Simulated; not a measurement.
# C8Sc6Co2, a composed functional: a self-consistent calculation at fixed positions

Program: an electronic-structure code (development build), plane waves with its own PAW datasets. The cell is a known structure type with other elements put in, at an estimated volume. It was generated, and needn't be a real material.

## Input

Lengths are in Å, energies in eV and positions fractional. Keys for the starting density, mixing and convergence are left out.

```yaml
crystal:
  lattice:
    - [5.466098, 0.0, 0.0]
    - [2.733049, -5.974579, 0.0]
    - [1.446901, 0.0, -5.270915]
  atoms:
    - { symbol: C, position: [0.2901, 0.2582, 0.9187] }
    - { symbol: C, position: [0.4517, 0.2582, 0.0813] }
    - { symbol: C, position: [0.7099, 0.7418, 0.0813] }
    - { symbol: C, position: [0.5483, 0.7418, 0.9187] }
    - { symbol: C, position: [0.0466, 0.7438, 0.4184] }
    - { symbol: C, position: [0.2096, 0.7438, 0.5816] }
    - { symbol: C, position: [0.9534, 0.2562, 0.5816] }
    - { symbol: C, position: [0.7904, 0.2562, 0.4184] }
    - { symbol: Sc, position: [0.18953, 0.62094, 0.0] }
    - { symbol: Sc, position: [0.81047, 0.37906, 0.0] }
    - { symbol: Sc, position: [0.30846, 0.38308, 0.5] }
    - { symbol: Sc, position: [0.69154, 0.61692, 0.5] }
    - { symbol: Sc, position: [0.761, 0.0, 0.7621] }
    - { symbol: Sc, position: [0.239, 0.0, 0.2379] }
    - { symbol: Co, position: [0.27099, 0.0, 0.72876] }
    - { symbol: Co, position: [0.72901, 0.0, 0.27124] }
kpoints:
  mp_grid: { grid: [4, 3, 4], shift: [0.0, 0.5, 0.5] }
magnetization:
  spin_polarized: false
scf:
  occupations: { method: fermi_dirac }
  lower_state_search: "off"
hamiltonian:
  pseudopotentials: { kind: paw }
  xc: { exchange: { rpw86: 0.32, pbe: 0.68 }, correlation: pbe }
basis:
  ecutwfc: 420
```

## Result

- Free energy: -25145.6246 eV per cell, -1571.6015 eV per atom (its zero depends on the PAW datasets)
- Energy extrapolated to zero smearing: -25145.5454 eV per cell
- Valence electrons: 132
- k-points at the start of the run: 24
- Spin: not polarised

Electrons near each atom are the smooth valence density's integral over a sphere (radii in Å: C 1.06, Sc 1.40, Co 1.39). The spheres may overlap, only waves up to 11 Å⁻¹ are summed, and the values aren't ionic charges.

| Atom | Electrons |
|---|---|
| C 1 | 4.22 |
| C 2 | 4.22 |
| C 3 | 4.22 |
| C 4 | 4.22 |
| C 5 | 4.21 |
| C 6 | 4.21 |
| C 7 | 4.21 |
| C 8 | 4.21 |
| Sc 9 | 10.00 |
| Sc 10 | 10.00 |
| Sc 11 | 10.01 |
| Sc 12 | 10.01 |
| Sc 13 | 10.04 |
| Sc 14 | 10.04 |
| Co 15 | 17.14 |
| Co 16 | 17.14 |

Long-wave Fourier components of the smooth valence density, as its integral over the cell times exp(-iG·r), in electrons:

| h k l | d, Å | Re | Im |
|---|---|---|---|
| 0 1 0 | 5.975 | 21.3 | 0.00 |
| 0 0 1 | 5.271 | -2.70 | 0.00 |
| 1 0 0 | 4.823 | -2.51 | 0.00 |
| 1 1 0 | 4.823 | -2.51 | 0.00 |
| 1 0 1 | 4.085 | 16.0 | 0.00 |
| 1 1 1 | 4.085 | 16.0 | 0.00 |
| 0 1 1 | 3.953 | -2.45 | 0.00 |
| 0 1 -1 | 3.953 | -2.45 | 0.00 |
| 1 0 -1 | 3.194 | -15.8 | 0.00 |
| 1 1 -1 | 3.194 | -15.8 | 0.00 |
| 1 2 0 | 3.178 | -2.59 | 0.00 |
| 1 -1 0 | 3.178 | -2.59 | 0.00 |
| 0 2 0 | 2.987 | 21.1 | 0.00 |
| 1 2 1 | 2.937 | -2.79 | 0.00 |

This state isn't known to be the ground state.
